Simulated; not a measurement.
# Rb2SbCl6, r2SCAN: a self-consistent calculation at fixed positions

Program: an electronic-structure code (development build), plane waves with its own PAW datasets. The cell is a known structure type with other elements put in, at an estimated volume. It was generated, and needn't be a real material. It carries a charge of -1 e.

## Input

Lengths are in Å, energies in eV and positions fractional. Keys for the starting density, mixing and convergence are left out.

```yaml
crystal:
  lattice:
    - [0.0, 5.039378, 5.039378]
    - [5.039378, 0.0, 5.039378]
    - [5.039378, 5.039378, 0.0]
  atoms:
    - { symbol: Rb, position: [0.25, 0.25, 0.25] }
    - { symbol: Rb, position: [0.75, 0.75, 0.75] }
    - { symbol: Sb, position: [0.0, 0.0, 0.0] }
    - { symbol: Cl, position: [0.757, 0.243, 0.243] }
    - { symbol: Cl, position: [0.243, 0.757, 0.243] }
    - { symbol: Cl, position: [0.243, 0.757, 0.757] }
    - { symbol: Cl, position: [0.757, 0.243, 0.757] }
    - { symbol: Cl, position: [0.243, 0.243, 0.757] }
    - { symbol: Cl, position: [0.757, 0.757, 0.243] }
kpoints:
  mp_grid: { grid: [3, 3, 3], shift: [0.0, 0.0, 0.0] }
magnetization:
  spin_polarized: false
scf:
  occupations: { method: methfessel_paxton, width: 0.0218 }
  lower_state_search: "off"
hamiltonian:
  pseudopotentials: { kind: paw }
  xc: r2scan
total_charge: -1
basis:
  ecutwfc: 500
```

## Result

- Free energy: -19565.3345 eV per cell, -2173.9261 eV per atom (its zero depends on the PAW datasets)
- Energy extrapolated to zero smearing: -19565.3345 eV per cell
- Valence electrons: 76
- k-points at the start of the run: 4
- Spin: not polarised

Electrons near each atom are the smooth valence density's integral over a sphere (radii in Å: Rb 1.40, Sb 1.40, Cl 1.28). The spheres may overlap, only waves up to 11 Å⁻¹ are summed, and the values aren't ionic charges.

| Atom | Electrons |
|---|---|
| Rb 1 | 7.45 |
| Rb 2 | 7.45 |
| Sb 3 | 13.29 |
| Cl 4 | 6.31 |
| Cl 5 | 6.31 |
| Cl 6 | 6.31 |
| Cl 7 | 6.31 |
| Cl 8 | 6.31 |
| Cl 9 | 6.31 |

Long-wave Fourier components of the smooth valence density, as the integral over the cell of the density times exp(-iG·r), in electrons:

| h k l | d, Å | Re | Im |
|---|---|---|---|
| 0 0 1 | 5.819 | 14.0 | 0.00 |
| 0 1 0 | 5.819 | 14.0 | 0.00 |
| 1 0 0 | 5.819 | 14.0 | 0.00 |
| 1 1 1 | 5.819 | 14.0 | 0.00 |
| 0 1 1 | 5.039 | 10.2 | 0.00 |
| 1 0 1 | 5.039 | 10.2 | 0.00 |
| 1 1 0 | 5.039 | 10.2 | 0.00 |
| 0 1 -1 | 3.563 | 11.3 | 0.00 |
| 1 0 -1 | 3.563 | 11.3 | 0.00 |
| 1 1 2 | 3.563 | 11.3 | 0.00 |
| 1 2 1 | 3.563 | 11.3 | 0.00 |
| 1 -1 0 | 3.563 | 11.3 | 0.00 |
| 2 1 1 | 3.563 | 11.3 | 0.00 |
| 0 1 2 | 3.039 | 8.56 | 0.00 |

This state isn't known to be the ground state.
